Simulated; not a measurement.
# K2Au2Sn2, a composed functional: a self-consistent calculation at fixed positions

Program: an electronic-structure code (development build), plane waves with its own PAW datasets. The cell is a known structure type with other elements put in, at an estimated volume. It was generated, and needn't be a real material.

## Input

Lengths are in Å, energies in eV and positions fractional. Keys for the starting density, mixing and convergence are left out.

```yaml
crystal:
  lattice:
    - [2.659747, 4.606816, 0.0]
    - [-2.659747, 4.606816, 0.0]
    - [0.0, 0.0, 6.875436]
  atoms:
    - { symbol: K, position: [0.0, 0.0, 0.0] }
    - { symbol: K, position: [0.0, 0.0, 0.5] }
    - { symbol: Au, position: [0.3333, 0.3334, 0.25] }
    - { symbol: Au, position: [0.6666, 0.6667, 0.75] }
    - { symbol: Sn, position: [0.6667, 0.6666, 0.25] }
    - { symbol: Sn, position: [0.3334, 0.3333, 0.75] }
kpoints:
  mp_grid: { grid: [4, 4, 3], shift: [0.0, 0.0, 0.0] }
magnetization:
  spin_polarized: false
scf:
  occupations: { method: fermi_dirac }
  lower_state_search: "off"
hamiltonian:
  pseudopotentials: { kind: paw }
  xc: { exchange: r2scan, correlation: pbe }
basis:
  ecutwfc: 500
```

## Result

- Free energy: -41485.1888 eV per cell, -6914.1981 eV per atom (its zero depends on the PAW datasets)
- Energy extrapolated to zero smearing: -41485.1322 eV per cell
- Valence electrons: 84
- k-points at the start of the run: 14
- Spin: not polarised

Electrons near each atom are the smooth valence density's integral over a sphere (radii in Å: K 1.40, Au 1.40, Sn 1.40). The spheres may overlap, only waves up to 11 Å⁻¹ are summed, and the values aren't ionic charges.

| Atom | Electrons |
|---|---|
| K 1 | 7.89 |
| K 2 | 7.89 |
| Au 3 | 17.72 |
| Au 4 | 17.72 |
| Sn 5 | 12.06 |
| Sn 6 | 12.06 |

Long-wave Fourier components of the smooth valence density, as its integral over the cell times exp(-iG·r), in electrons:

| h k l | d, Å | Re | Im |
|---|---|---|---|
| 0 1 0 | 4.607 | -12.7 | 0.00 |
| 1 0 0 | 4.607 | -12.7 | 0.00 |
| 1 1 0 | 4.607 | -12.7 | 0.00 |
| 0 1 1 | 3.827 | -7.48 | 0.01 |
| 0 1 -1 | 3.827 | 7.48 | -0.01 |
| 1 0 1 | 3.827 | -7.48 | -0.01 |
| 1 0 -1 | 3.827 | 7.48 | 0.01 |
| 1 1 1 | 3.827 | 7.48 | 0.00 |
| 1 1 -1 | 3.827 | -7.48 | 0.00 |
| 0 0 2 | 3.438 | -33.1 | 0.00 |
| 0 1 2 | 2.755 | 27.7 | 0.00 |
| 0 1 -2 | 2.755 | 27.7 | 0.00 |
| 1 0 2 | 2.755 | 27.7 | 0.00 |
| 1 0 -2 | 2.755 | 27.7 | 0.00 |

This state isn't known to be the ground state.
